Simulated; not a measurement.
# Hg4Cu2Er2, PBE: a self-consistent calculation at fixed positions

Program: an electronic-structure code (development build), plane waves with its own PAW datasets. The cell is a known structure type with other elements put in, at an estimated volume. It was generated, and needn't be a real material.

## Input

Lengths are in Å, energies in eV and positions fractional. Keys for the starting density, mixing and convergence are left out.

```yaml
crystal:
  lattice:
    - [3.60613132, 5.41605683, 0.0]
    - [3.60613132, -5.41605683, 0.0]
    - [0.0, 0.0, -4.54361384]
  atoms:
    - { symbol: Hg, position: [0.61563, 0.80977, 0.75], spin: 0.0 }
    - { symbol: Hg, position: [0.38437, 0.19023, 0.25], spin: 0.0 }
    - { symbol: Hg, position: [0.80977, 0.61563, 0.25], spin: 0.0 }
    - { symbol: Hg, position: [0.19023, 0.38437, 0.75], spin: 0.0 }
    - { symbol: Cu, position: [0.6747, 0.3253, 0.75], spin: 1.0 }
    - { symbol: Cu, position: [0.3253, 0.6747, 0.25], spin: -1.0 }
    - { symbol: Er, position: [0.13117, 0.86883, 0.75], spin: 3.0 }
    - { symbol: Er, position: [0.86883, 0.13117, 0.25], spin: -3.0 }
kpoints:
  mp_grid: { grid: [3, 3, 4], shift: [0.0, 0.0, 0.5] }
magnetization:
  spin_polarized: true
scf:
  occupations: { method: fermi_dirac }
hamiltonian:
  pseudopotentials: { kind: paw }
  xc: pbe
basis:
  ecutwfc: 420
```

## Result

- Free energy: -92680.5633 eV per cell, -11585.0704 eV per atom (its zero depends on the PAW datasets)
- Energy extrapolated to zero smearing: -92680.3733 eV per cell
- Valence electrons: 162
- k-points at the start of the run: 18 (the crystal's symmetry wasn't imposed)
- Spin: collinear
- Total spin moment of the cell: about 0.0 μB

Electrons near each atom are the smooth valence density's integral over a sphere (radii in Å: Hg 1.40, Cu 1.40, Er 1.40). The spheres may overlap, only waves up to 11 Å⁻¹ are summed, and the values aren't ionic charges. The spin moments are the program's own, from other spheres that don't overlap.

| Atom | Electrons | Spin moment, μB |
|---|---|---|
| Hg 1 | 18.61 | 0.00 |
| Hg 2 | 18.61 | 0.00 |
| Hg 3 | 18.61 | 0.00 |
| Hg 4 | 18.61 | 0.00 |
| Cu 5 | 18.25 | 0.00 |
| Cu 6 | 18.25 | 0.00 |
| Er 7 | 19.90 | 2.49 |
| Er 8 | 19.90 | -2.49 |

Long-wave Fourier components of the smooth valence density, as its integral over the cell times exp(-iG·r), in electrons:

| h k l | d, Å | Re | Im |
|---|---|---|---|
| 0 1 0 | 6.003 | -3.18 | 0.00 |
| 1 0 0 | 6.003 | -3.18 | 0.00 |
| 1 -1 0 | 5.416 | 0.29 | 0.00 |
| 0 1 1 | 3.623 | -3.25 | 0.00 |
| 0 1 -1 | 3.623 | 3.25 | 0.00 |
| 1 0 1 | 3.623 | 3.25 | 0.00 |
| 1 0 -1 | 3.623 | -3.25 | 0.00 |
| 1 1 0 | 3.606 | 12.6 | 0.00 |
| 1 -1 1 | 3.481 | 4.06 | 0.00 |
| 1 -1 -1 | 3.481 | -4.06 | 0.00 |
| 1 -2 0 | 3.229 | 9.20 | 0.00 |
| 2 -1 0 | 3.229 | 9.20 | 0.00 |
| 0 2 0 | 3.002 | -34.6 | 0.00 |
| 2 0 0 | 3.002 | -34.6 | 0.00 |

This state isn't known to be the ground state. An open f shell has many self-consistent states, and a run often ends in a higher one.
